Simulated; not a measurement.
# CaAl2B2, a composed functional: a self-consistent calculation at fixed positions

Program: an electronic-structure code (development build), plane waves with its own PAW datasets. The cell is a known structure type with other elements put in, then strained and with its atoms displaced. It was generated, and needn't be a real material.

## Input

Lengths are in Å, energies in eV and positions fractional. Keys for the starting density, mixing and convergence are left out.

```yaml
crystal:
  lattice:
    - [1.965212, 3.367566, 0.13577]
    - [-1.761163, 3.249758, 0.005115]
    - [0.226035, 0.14072, 6.510857]
  atoms:
    - { symbol: Ca, position: [0.013044, 0.007851, 0.995193] }
    - { symbol: Al, position: [0.323816, 0.340468, 0.627936] }
    - { symbol: Al, position: [0.659367, 0.670344, 0.381778] }
    - { symbol: B, position: [0.329362, 0.332522, 0.285503] }
    - { symbol: B, position: [0.657368, 0.67725, 0.714235] }
kpoints:
  mp_grid: { grid: [3, 3, 2], shift: [0, 0, 0] }
magnetization:
  spin_polarized: false
scf:
  occupations: { method: fermi_dirac, width: 0.0911 }
hamiltonian:
  pseudopotentials: { kind: paw }
  xc:
    exchange: pbe
    correlation: pbe
    exx: { coeff: 0.455, omega: 0.232 }
basis:
  ecutwfc: 420
```

## Result

The hybrid ran on the mesh above. Its free energy and density were then corrected to a 5×6×3 mesh, by adding the change that a PBE run showed between the two meshes.

- Free energy: -3206.0558 eV per cell, -641.2112 eV per atom (its zero depends on the PAW datasets)
- Valence electrons: 22
- k-points at the start of the run: 10
- Spin: not polarised

Electrons near each atom are the smooth valence density's integral over a sphere (radii in Å: Ca 1.40, Al 1.40, B 1.15). The spheres may overlap, only waves up to 11 Å⁻¹ are summed, and the values aren't ionic charges.

| Atom | Electrons |
|---|---|
| Ca 1 | 8.45 |
| Al 2 | 2.43 |
| Al 3 | 2.42 |
| B 4 | 2.67 |
| B 5 | 2.74 |

Long-wave Fourier components of the smooth valence density, as its integral over the cell times exp(-iG·r), in electrons:

| h k l | d, Å | Re | Im |
|---|---|---|---|
| 0 0 1 | 6.495 | 4.31 | 0.36 |
| 1 0 0 | 3.324 | 3.58 | -0.60 |
| 1 1 0 | 3.302 | 3.54 | -0.85 |
| 0 0 2 | 3.248 | 3.09 | 0.34 |
| 0 1 0 | 3.157 | 3.78 | -0.21 |
| 1 0 1 | 3.061 | 4.59 | -0.38 |
| 1 1 1 | 2.992 | 8.04 | -0.54 |
| 1 1 -1 | 2.897 | 4.23 | -0.83 |
| 0 1 -1 | 2.884 | 7.73 | -0.50 |
| 1 0 -1 | 2.867 | 7.74 | -0.50 |
| 0 1 1 | 2.797 | 4.02 | -0.10 |
| 1 0 2 | 2.423 | 5.75 | -0.04 |
| 1 1 2 | 2.363 | 4.64 | -0.28 |
| 0 1 -2 | 2.309 | 4.33 | -0.50 |

This state isn't known to be the ground state.
